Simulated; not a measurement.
# N2Ti2I2, PBE +U: a self-consistent calculation at fixed positions

Program: an electronic-structure code (development build), plane waves with its own PAW datasets. The cell matches entry 1537488 of the Crystallography Open Database, at 1.018 times its volume per atom.

## Input

Lengths are in Å, energies in eV and positions fractional. Keys for the starting density, mixing and convergence are left out.

```yaml
crystal:
  lattice:
    - [3.96391, 0.0, 0.0]
    - [0.0, 3.535434, 0.0]
    - [0.0, 0.0, 9.007058]
  atoms:
    - { symbol: "N", position: [0.0, 0.0, 0.97] }
    - { symbol: "N", position: [0.5, 0.5, 0.03] }
    - { symbol: Ti, position: [0.0, 0.5, 0.08] }
    - { symbol: Ti, position: [0.5, 0.0, 0.92] }
    - { symbol: I, position: [0.0, 0.0, 0.315] }
    - { symbol: I, position: [0.5, 0.5, 0.685] }
kpoints:
  mp_grid: { grid: [5, 5, 2], shift: [0.5, 0.0, 0.5] }
magnetization:
  spin_polarized: true
scf:
  occupations: { method: fermi_dirac, width: 0.0225 }
hamiltonian:
  pseudopotentials: { kind: paw }
  xc: pbe
  hubbard:
    projectors: all-electron-ortho-atomic
    sites:
      - { species: Ti, l: d, u_eff: 3.67 }
      - { species: "N", l: p, u_eff: 0.0 }
    v: [{ species: [Ti, "N"], l: [d, p], v: 0.89, r_cut: 2.432 }]
basis:
  ecutwfc: 420
```

## Result

- Free energy: -20795.0669 eV per cell, -3465.8445 eV per atom (its zero depends on the PAW datasets)
- Energy extrapolated to zero smearing: -20795.0669 eV per cell
- Valence electrons: 68
- k-points at the start of the run: 9
- Spin: collinear, with every site's spin moment under 0.01 μB

Electrons near each atom are the smooth valence density's integral over a sphere (radii in Å: N 1.02, Ti 1.40, I 1.40). The spheres may overlap, only waves up to 11 Å⁻¹ are summed, and the values aren't ionic charges.

| Atom | Electrons |
|---|---|
| N 1 | 5.01 |
| N 2 | 5.01 |
| Ti 3 | 11.41 |
| Ti 4 | 11.41 |
| I 5 | 15.19 |
| I 6 | 15.19 |

Long-wave Fourier components of the smooth valence density, as its integral over the cell times exp(-iG·r), in electrons:

| h k l | d, Å | Re | Im |
|---|---|---|---|
| 0 0 1 | 9.007 | 16.3 | 0.00 |
| 0 0 2 | 4.503 | -0.32 | 0.00 |
| 1 0 1 | 3.628 | 0.00 | -27.8 |
| 1 0 -1 | 3.628 | 0.00 | 27.8 |
| 0 1 1 | 3.291 | 0.00 | -11.3 |
| 0 1 -1 | 3.291 | 0.00 | 11.3 |
| 0 0 3 | 3.002 | 25.9 | 0.00 |
| 1 0 2 | 2.975 | 0.00 | 5.04 |
| 1 0 -2 | 2.975 | 0.00 | -5.04 |
| 0 1 2 | 2.781 | 0.00 | 27.6 |
| 0 1 -2 | 2.781 | 0.00 | -27.6 |
| 1 1 0 | 2.639 | 11.3 | 0.00 |
| 1 -1 0 | 2.639 | 11.3 | 0.00 |
| 1 1 1 | 2.532 | -11.8 | 0.00 |

This state isn't known to be the ground state.
